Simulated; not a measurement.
# F6KYCs2, ωPBEh: a self-consistent calculation at fixed positions

Program: an electronic-structure code (development build), plane waves with its own PAW datasets. The cell is strained, with displaced atoms. It was generated, and needn't be a real material.

## Input

Lengths are in Å, energies in eV and positions fractional. Keys for the starting density, mixing and convergence are left out.

```yaml
crystal:
  lattice:
    - [-0.001475, 4.770335, 4.782338]
    - [4.801175, -0.006582, 4.787446]
    - [4.800487, 4.774755, -0.005895]
  atoms:
    - { symbol: F, position: [0.786875, 0.251568, 0.214595] }
    - { symbol: F, position: [0.234496, 0.770217, 0.231313] }
    - { symbol: F, position: [0.217921, 0.773168, 0.767534] }
    - { symbol: F, position: [0.791636, 0.236064, 0.736252] }
    - { symbol: F, position: [0.22476, 0.228724, 0.744324] }
    - { symbol: F, position: [0.761836, 0.780701, 0.213196] }
    - { symbol: K, position: [0.527398, 0.493134, 0.462003] }
    - { symbol: "Y", position: [0.987961, 0.001458, 0.032382] }
    - { symbol: Cs, position: [0.208904, 0.221866, 0.305441] }
    - { symbol: Cs, position: [0.756867, 0.726998, 0.777947] }
kpoints:
  mp_grid: { grid: [2, 2, 2], shift: [0, 0, 0] }
magnetization:
  spin_polarized: false
scf:
  occupations: { method: methfessel_paxton, width: 0.0401 }
hamiltonian:
  pseudopotentials: { kind: paw }
  xc: wpbeh
basis:
  ecutwfc: 420
```

## Result

The hybrid ran on the mesh above. Its free energy and density were then corrected to a 3×3×3 mesh, by adding the change that a PBE run showed between the two meshes.

- Free energy: -21600.4951 eV per cell, -2160.0495 eV per atom (its zero depends on the PAW datasets)
- Valence electrons: 80
- k-points at the start of the run: 8
- Spin: not polarised

Electrons near each atom are the smooth valence density's integral over a sphere (radii in Å: F 0.96, K 1.40, Y 1.40, Cs 1.40). The spheres may overlap, only waves up to 11 Å⁻¹ are summed, and the values aren't ionic charges.

| Atom | Electrons |
|---|---|
| F 1 | 6.77 |
| F 2 | 6.75 |
| F 3 | 6.71 |
| F 4 | 6.72 |
| F 5 | 6.73 |
| F 6 | 6.75 |
| K 7 | 7.91 |
| Y 8 | 8.94 |
| Cs 9 | 6.68 |
| Cs 10 | 6.68 |

Long-wave Fourier components of the smooth valence density, as its integral over the cell times exp(-iG·r), in electrons:

| h k l | d, Å | Re | Im |
|---|---|---|---|
| 0 1 0 | 5.534 | 5.63 | -0.53 |
| 0 0 1 | 5.533 | 3.63 | -2.58 |
| 1 0 0 | 5.526 | 9.68 | 1.78 |
| 1 1 1 | 5.524 | 3.67 | -1.43 |
| 0 1 1 | 4.802 | 16.2 | 4.18 |
| 1 1 0 | 4.788 | 17.1 | -6.02 |
| 1 0 1 | 4.776 | 16.5 | 3.80 |
| 1 0 -1 | 3.391 | 6.64 | 1.69 |
| 1 2 1 | 3.390 | 7.76 | 1.06 |
| 1 -1 0 | 3.387 | 7.87 | -0.24 |
| 1 1 2 | 3.385 | 6.03 | -0.07 |
| 0 1 -1 | 3.385 | 6.80 | 4.80 |
| 2 1 1 | 3.377 | 7.76 | -1.67 |
| 0 2 1 | 2.894 | 1.94 | -2.03 |

This state isn't known to be the ground state.
